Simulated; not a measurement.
# K2S8Ce2Si2, a composed functional: a self-consistent calculation at fixed positions

Program: an electronic-structure code (development build), plane waves with its own PAW datasets. The cell is a slab in vacuum. It was generated, and needn't be a real material.

## Input

Lengths are in Å, energies in eV and positions fractional. Keys for the starting density, mixing and convergence are left out.

```yaml
crystal:
  lattice:
    - [8.80275, 0.0, 0.0]
    - [-1.954463, 6.221858, 0.0]
    - [0.0, 0.0, 22.5033674]
  atoms:
    - { symbol: K, position: [0.930856, 0.713701, 0.61237495] }
    - { symbol: K, position: [0.057555, 0.284995, 0.47130131] }
    - { symbol: S, position: [0.298116, 0.026518, 0.53872998] }
    - { symbol: S, position: [0.724151, 0.008173, 0.37772125] }
    - { symbol: S, position: [0.740778, 0.968828, 0.53531003] }
    - { symbol: S, position: [0.271104, 0.023487, 0.37992569] }
    - { symbol: Ce, position: [0.464358, 0.743992, 0.60470995] }
    - { symbol: Ce, position: [0.544519, 0.230873, 0.47021858] }
    - { symbol: Si, position: [0.316316, 0.210264, 0.62227875] }
    - { symbol: Si, position: [0.698344, 0.79907, 0.46254565] }
    - { symbol: S, position: [0.19042, 0.386763, 0.60780356] }
    - { symbol: S, position: [0.84682, 0.591495, 0.45876236] }
    - { symbol: S, position: [0.569798, 0.401136, 0.61893147] }
    - { symbol: S, position: [0.452131, 0.632151, 0.46861727] }
kpoints:
  mp_grid: { grid: [2, 3, 1], shift: [0.5, 0.5, 0.0] }
magnetization:
  spin_polarized: false
scf:
  occupations: { method: fermi_dirac, width: 0.107 }
hamiltonian:
  pseudopotentials: { kind: paw }
  xc: { exchange: r2scan, correlation: pbe }
efield:
  axis: 3
  dipole_correction: true
basis:
  ecutwfc: 500
```

## Result

- Free energy: -24801.3742 eV per cell, -1771.5267 eV per atom (its zero depends on the PAW datasets)
- Energy extrapolated to zero smearing: -24801.0842 eV per cell
- Valence electrons: 98
- k-points at the start of the run: 3
- Spin: not polarised

Electrons near each atom are the smooth valence density's integral over a sphere (radii in Å: K 1.40, S 1.32, Ce 1.40, Si 1.40). The spheres may overlap, only waves up to 11 Å⁻¹ are summed, and the values aren't ionic charges.

| Atom | Electrons |
|---|---|
| K 1 | 7.80 |
| K 2 | 7.81 |
| S 3 | 5.47 |
| S 4 | 5.16 |
| S 5 | 5.66 |
| S 6 | 4.93 |
| Ce 7 | 9.23 |
| Ce 8 | 9.11 |
| Si 9 | 4.15 |
| Si 10 | 4.21 |
| S 11 | 5.72 |
| S 12 | 5.40 |
| S 13 | 5.46 |
| S 14 | 5.43 |

Long-wave Fourier components of the smooth valence density, as its integral over the cell times exp(-iG·r), in electrons:

| h k l | d, Å | Re | Im |
|---|---|---|---|
| 0 0 1 | 22.503 | -83.4 | 10.3 |
| 0 0 2 | 11.252 | 48.1 | -13.8 |
| 1 0 0 | 8.398 | -16.0 | 1.27 |
| 1 0 1 | 7.868 | 18.1 | -4.97 |
| 1 0 -1 | 7.868 | 8.85 | 0.67 |
| 0 0 3 | 7.501 | -11.1 | 8.00 |
| 1 0 2 | 6.730 | -14.6 | 7.93 |
| 1 0 -2 | 6.730 | -0.38 | 0.13 |
| 0 1 0 | 6.222 | 3.40 | -0.83 |
| 0 1 1 | 5.997 | -8.18 | -7.28 |
| 0 1 -1 | 5.997 | 2.79 | 10.6 |
| 1 -1 0 | 5.919 | 7.01 | -0.01 |
| 1 -1 1 | 5.725 | -4.81 | 3.71 |
| 1 -1 -1 | 5.725 | -6.11 | -5.16 |

This state isn't known to be the ground state.
